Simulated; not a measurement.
# Al3P3, PBE: a self-consistent calculation at fixed positions

Program: an electronic-structure code (development build), plane waves with its own PAW datasets. The cell is a slab in vacuum. It was generated, and needn't be a real material.

## Input

Lengths are in Å, energies in eV and positions fractional. Keys for the starting density, mixing and convergence are left out.

```yaml
crystal:
  lattice:
    - [3.921358, 0.0, 0.0]
    - [1.986298, 6.452849, 0.0]
    - [0.0, 0.0, 16.063645]
  atoms:
    - { symbol: Al, position: [0.142248, 0.327592, 0.068755] }
    - { symbol: Al, position: [0.468197, 0.718547, 0.174745] }
    - { symbol: Al, position: [0.719321, 0.183576, 0.283438] }
    - { symbol: P, position: [0.255867, 0.911963, 0.031219] }
    - { symbol: P, position: [0.630582, 0.35205, 0.141354] }
    - { symbol: P, position: [0.913918, 0.777216, 0.254294] }
kpoints:
  mp_grid: { grid: [5, 3, 1], shift: [0.5, 0.5, 0.0] }
magnetization:
  spin_polarized: false
scf:
  occupations: { method: gaussian, width: 0.0142 }
  lower_state_search: "off"
hamiltonian:
  pseudopotentials: { kind: paw }
  xc: pbe
basis:
  ecutwfc: 420
```

## Result

- Free energy: -3876.1251 eV per cell, -646.0209 eV per atom (its zero depends on the PAW datasets)
- Energy extrapolated to zero smearing: -3876.1248 eV per cell
- Valence electrons: 24
- k-points at the start of the run: 8
- Spin: not polarised

Electrons near each atom are the smooth valence density's integral over a sphere (radii in Å: Al 1.40, P 1.39). The spheres may overlap, only waves up to 11 Å⁻¹ are summed, and the values aren't ionic charges.

| Atom | Electrons |
|---|---|
| Al 1 | 2.01 |
| Al 2 | 2.16 |
| Al 3 | 1.66 |
| P 4 | 3.95 |
| P 5 | 4.70 |
| P 6 | 4.40 |

Long-wave Fourier components of the smooth valence density, as its integral over the cell times exp(-iG·r), in electrons:

| h k l | d, Å | Re | Im |
|---|---|---|---|
| 0 0 1 | 16.064 | 10.9 | -15.9 |
| 0 0 2 | 8.032 | -3.25 | -8.41 |
| 0 1 0 | 6.453 | 1.26 | 1.47 |
| 0 1 1 | 5.988 | 2.00 | 0.15 |
| 0 1 -1 | 5.988 | -0.45 | -0.86 |
| 0 0 3 | 5.354 | -0.34 | -0.07 |
| 0 1 2 | 5.030 | 0.26 | 0.21 |
| 0 1 -2 | 5.030 | 3.36 | -3.75 |
| 0 1 3 | 4.121 | 0.45 | 2.43 |
| 0 1 -3 | 4.121 | 7.63 | 0.83 |
| 0 0 4 | 4.016 | 2.17 | -1.88 |
| 1 1 0 | 3.756 | 3.29 | -0.01 |
| 1 0 0 | 3.748 | -0.24 | 0.79 |
| 1 1 1 | 3.658 | 4.06 | -4.60 |

This state isn't known to be the ground state.
